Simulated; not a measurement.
# Y2Ba2Fe4O10, PBE +U: a self-consistent calculation at fixed positions

Program: an electronic-structure code (development build), plane waves with its own PAW datasets. The cell matches entry 4313212 of the Crystallography Open Database, at 0.971 times its volume per atom.

## Input

Lengths are in Å, energies in eV and positions fractional. Keys for the starting density, mixing and convergence are left out.

```yaml
crystal:
  lattice:
    - [7.78899404, 0.0, 0.0]
    - [0.0, 3.87483284, 0.0]
    - [0.0, 0.0, 7.49056591]
  atoms:
    - { symbol: "Y", position: [0.0, 0.0, 0.5] }
    - { symbol: "Y", position: [0.5, 0.0, 0.5] }
    - { symbol: Ba, position: [0.0, 0.0, 0.0] }
    - { symbol: Ba, position: [0.5, 0.0, 0.0] }
    - { symbol: Fe, position: [0.25, 0.5, 0.26399], spin: 4.0 }
    - { symbol: Fe, position: [0.75, 0.5, 0.26399], spin: -4.0 }
    - { symbol: Fe, position: [0.25, 0.5, 0.73601], spin: 4.0 }
    - { symbol: Fe, position: [0.75, 0.5, 0.73601], spin: -4.0 }
    - { symbol: O, position: [0.25, 0.5, 0.0] }
    - { symbol: O, position: [0.75, 0.5, 0.0] }
    - { symbol: O, position: [0.25, 0.0, 0.3137] }
    - { symbol: O, position: [0.75, 0.0, 0.3137] }
    - { symbol: O, position: [0.25, 0.0, 0.6863] }
    - { symbol: O, position: [0.75, 0.0, 0.6863] }
    - { symbol: O, position: [0.0, 0.5, 0.3127] }
    - { symbol: O, position: [0.5, 0.5, 0.3127] }
    - { symbol: O, position: [0.0, 0.5, 0.6873] }
    - { symbol: O, position: [0.5, 0.5, 0.6873] }
kpoints:
  mp_grid: { grid: [3, 5, 3], shift: [0.5, 0.0, 0.5] }
magnetization:
  spin_polarized: true
scf:
  occupations: { method: fermi_dirac, width: 0.1063 }
hamiltonian:
  pseudopotentials: { kind: paw }
  xc: pbe
  hubbard:
    projectors: all-electron-ortho-atomic
    sites:
      - { species: Fe, l: d, u_eff: 5.75 }
      - { species: O, l: p, u_eff: 6.95 }
basis:
  ecutwfc: 420
```

## Result

- Free energy: -43176.2633 eV per cell, -2398.6813 eV per atom (its zero depends on the PAW datasets)
- Energy extrapolated to zero smearing: -43176.2292 eV per cell
- Valence electrons: 166
- k-points at the start of the run: 12
- Spin: collinear
- Total spin moment of the cell: about 0.0 μB

Electrons near each atom are the smooth valence density's integral over a sphere (radii in Å: Y 1.40, Ba 1.40, Fe 1.40, O 0.95). The spheres may overlap, only waves up to 11 Å⁻¹ are summed, and the values aren't ionic charges. The spin moments are the program's own, from other spheres that don't overlap.

| Atom | Electrons | Spin moment, μB |
|---|---|---|
| Y 1 | 8.83 | 0.00 |
| Y 2 | 8.83 | 0.00 |
| Ba 3 | 7.38 | 0.00 |
| Ba 4 | 7.38 | 0.00 |
| Fe 5 | 15.89 | 3.74 |
| Fe 6 | 15.89 | -3.74 |
| Fe 7 | 15.89 | 3.74 |
| Fe 8 | 15.89 | -3.74 |
| O 9 | 5.81 | 0.18 |
| O 10 | 5.81 | -0.18 |
| O 11 | 5.86 | 0.12 |
| O 12 | 5.86 | -0.12 |
| O 13 | 5.86 | 0.12 |
| O 14 | 5.86 | -0.12 |
| O 15 | 5.86 | 0.00 |
| O 16 | 5.86 | 0.00 |
| O 17 | 5.86 | 0.00 |
| O 18 | 5.86 | 0.00 |

Long-wave Fourier components of the smooth valence density, as the integral over the cell of the density times exp(-iG·r), in electrons:

| h k l | d, Å | Re | Im |
|---|---|---|---|
| 0 0 1 | 7.491 | -14.1 | 0.00 |
| 2 0 0 | 3.894 | -37.3 | 0.00 |
| 0 1 0 | 3.875 | -37.3 | 0.00 |
| 0 0 2 | 3.745 | -44.8 | 0.00 |
| 2 0 1 | 3.455 | -9.09 | 0.00 |
| 2 0 -1 | 3.455 | -9.09 | 0.00 |
| 0 1 1 | 3.442 | -9.32 | 0.00 |
| 0 1 -1 | 3.442 | -9.32 | 0.00 |
| 2 1 0 | 2.747 | 31.5 | 0.00 |
| 2 -1 0 | 2.747 | 31.5 | 0.00 |
| 2 0 2 | 2.700 | 47.4 | 0.00 |
| 2 0 -2 | 2.700 | 47.4 | 0.00 |
| 0 1 2 | 2.693 | 47.6 | 0.00 |
| 0 1 -2 | 2.693 | 47.6 | 0.00 |

This state isn't known to be the ground state.
